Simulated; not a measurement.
# Ba2Mo2P8, PBE: a self-consistent calculation at fixed positions

Program: an electronic-structure code (development build), plane waves with its own PAW datasets. The cell is a known structure type with other elements put in, at an estimated volume. It was generated, and needn't be a real material.

## Input

Lengths are in Å, energies in eV and positions fractional. Keys for the starting density, mixing and convergence are left out.

```yaml
crystal:
  lattice:
    - [0.0, 6.388507, 0.0]
    - [6.388507, 0.0, 0.0]
    - [3.194254, 3.194254, -7.337709]
  atoms:
    - { symbol: Ba, position: [0.875, 0.625, 0.75] }
    - { symbol: Ba, position: [0.125, 0.375, 0.25] }
    - { symbol: Mo, position: [0.375, 0.125, 0.75] }
    - { symbol: Mo, position: [0.625, 0.875, 0.25] }
    - { symbol: P, position: [0.18532, 0.27827, 0.90008] }
    - { symbol: P, position: [0.77827, 0.9146, 0.40008] }
    - { symbol: P, position: [0.4146, 0.82165, 0.90008] }
    - { symbol: P, position: [0.32165, 0.68532, 0.40008] }
    - { symbol: P, position: [0.81468, 0.72173, 0.09992] }
    - { symbol: P, position: [0.22173, 0.0854, 0.59992] }
    - { symbol: P, position: [0.5854, 0.17835, 0.09992] }
    - { symbol: P, position: [0.67835, 0.31468, 0.59992] }
kpoints:
  mp_grid: { grid: [3, 3, 3], shift: [0.0, 0.0, 0.5] }
magnetization:
  spin_polarized: false
scf:
  occupations: { method: fermi_dirac }
  lower_state_search: "off"
hamiltonian:
  pseudopotentials: { kind: paw }
  xc: pbe
basis:
  ecutwfc: 420
```

## Result

- Free energy: -27844.9240 eV per cell, -2320.4103 eV per atom (its zero depends on the PAW datasets)
- Energy extrapolated to zero smearing: -27844.7602 eV per cell
- Valence electrons: 88
- k-points at the start of the run: 6
- Spin: not polarised

Electrons near each atom are the smooth valence density's integral over a sphere (radii in Å: Ba 1.40, Mo 1.40, P 1.39). The spheres may overlap, only waves up to 11 Å⁻¹ are summed, and the values aren't ionic charges.

| Atom | Electrons |
|---|---|
| Ba 1 | 7.41 |
| Ba 2 | 7.41 |
| Mo 3 | 14.59 |
| Mo 4 | 14.59 |
| P 5 | 4.97 |
| P 6 | 4.97 |
| P 7 | 4.97 |
| P 8 | 4.97 |
| P 9 | 4.97 |
| P 10 | 4.97 |
| P 11 | 4.97 |
| P 12 | 4.97 |

Long-wave Fourier components of the smooth valence density, as its integral over the cell times exp(-iG·r), in electrons:

| h k l | d, Å | Re | Im |
|---|---|---|---|
| 0 1 0 | 5.858 | 12.1 | 0.00 |
| 1 0 0 | 5.858 | -12.1 | 0.00 |
| 0 1 1 | 5.858 | 12.1 | 0.00 |
| 1 0 1 | 5.858 | 12.1 | 0.00 |
| 0 1 -1 | 3.884 | -12.5 | 0.00 |
| 1 0 -1 | 3.884 | -12.5 | 0.00 |
| 0 1 2 | 3.884 | -12.5 | 0.00 |
| 1 0 2 | 3.884 | 12.5 | 0.00 |
| 1 1 0 | 3.847 | -30.6 | 0.00 |
| 1 1 2 | 3.847 | 30.6 | 0.00 |
| 1 -1 1 | 3.847 | 30.6 | 0.00 |
| 1 -1 -1 | 3.847 | -30.6 | 0.00 |
| 0 0 2 | 3.669 | -21.7 | 0.00 |
| 0 2 1 | 3.194 | 17.8 | 0.00 |

This state isn't known to be the ground state.
